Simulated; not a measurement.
# F11Bi2Ag, a composed functional: a self-consistent calculation at fixed positions

Program: an electronic-structure code (development build), plane waves with its own PAW datasets. The cell is a crystal's, with a point defect. It was generated, and needn't be a real material.

## Input

Lengths are in Å, energies in eV and positions fractional. Keys for the starting density, mixing and convergence are left out.

```yaml
crystal:
  lattice:
    - [5.18861, -0.024749, 0.056569]
    - [2.313492, 5.025658, 0.084127]
    - [0.248613, 2.381304, 8.725134]
  atoms:
    - { symbol: F, position: [0.364473, 0.227747, 0.205384] }
    - { symbol: F, position: [0.676434, 0.791384, 0.786136] }
    - { symbol: F, position: [0.135202, 0.714418, 0.280224] }
    - { symbol: F, position: [0.870194, 0.221692, 0.699979] }
    - { symbol: F, position: [0.325845, 0.168974, 0.903248] }
    - { symbol: F, position: [0.727707, 0.264723, 0.342484] }
    - { symbol: F, position: [0.251913, 0.748706, 0.620908] }
    - { symbol: Bi, position: [0.711186, 0.030183, 0.223073] }
    - { symbol: Bi, position: [0.244229, 0.016582, 0.777124] }
    - { symbol: F, position: [0.667853, 0.810795, 0.422335] }
    - { symbol: F, position: [0.357587, 0.207921, 0.599855] }
    - { symbol: F, position: [0.817394, 0.222394, 0.027312] }
    - { symbol: F, position: [0.199811, 0.793689, 0.940223] }
    - { symbol: Ag, position: [0.550003, 0.404596, 0.520621] }
kpoints:
  mp_grid: { grid: [4, 4, 2], shift: [0.5, 0.5, 0.5] }
magnetization:
  spin_polarized: false
scf:
  occupations: { method: cold, width: 0.1095 }
  lower_state_search: "off"
hamiltonian:
  pseudopotentials: { kind: paw }
  xc:
    exchange: { pbe: { weight: 1.0, kappa: 1.051, mu: 0.2036 } }
    correlation: lda
basis:
  ecutwfc: 420
```

## Result

- Free energy: -41553.1460 eV per cell, -2968.0819 eV per atom (its zero depends on the PAW datasets)
- Energy extrapolated to zero smearing: -41553.1461 eV per cell
- Valence electrons: 126
- k-points at the start of the run: 16
- Spin: not polarised

Electrons near each atom are the smooth valence density's integral over a sphere (radii in Å: F 0.96, Bi 1.40, Ag 1.40). The spheres may overlap, only waves up to 11 Å⁻¹ are summed, and the values aren't ionic charges.

| Atom | Electrons |
|---|---|
| F 1 | 6.99 |
| F 2 | 6.70 |
| F 3 | 6.63 |
| F 4 | 6.86 |
| F 5 | 6.91 |
| F 6 | 6.84 |
| F 7 | 6.66 |
| Bi 8 | 14.09 |
| Bi 9 | 14.59 |
| F 10 | 6.74 |
| F 11 | 6.96 |
| F 12 | 6.69 |
| F 13 | 6.90 |
| Ag 14 | 18.53 |

Long-wave Fourier components of the smooth valence density, as its integral over the cell times exp(-iG·r), in electrons:

| h k l | d, Å | Re | Im |
|---|---|---|---|
| 0 0 1 | 8.693 | -14.7 | 7.34 |
| 0 1 0 | 4.843 | 20.2 | -18.0 |
| 0 1 1 | 4.833 | 15.8 | 6.31 |
| 1 0 0 | 4.707 | -21.9 | -0.13 |
| 1 1 0 | 4.430 | 17.7 | 8.69 |
| 0 0 2 | 4.347 | -10.5 | 1.05 |
| 1 0 -1 | 4.292 | -2.94 | -9.91 |
| 1 1 1 | 4.256 | 19.4 | -7.92 |
| 1 0 1 | 4.002 | 38.6 | -8.76 |
| 0 1 -1 | 3.809 | 20.6 | -2.28 |
| 0 1 2 | 3.795 | -39.0 | 0.25 |
| 1 1 -1 | 3.696 | -38.4 | -4.42 |
| 1 1 2 | 3.412 | 23.9 | -9.53 |
| 1 0 -2 | 3.335 | -8.67 | -0.42 |

This state isn't known to be the ground state.
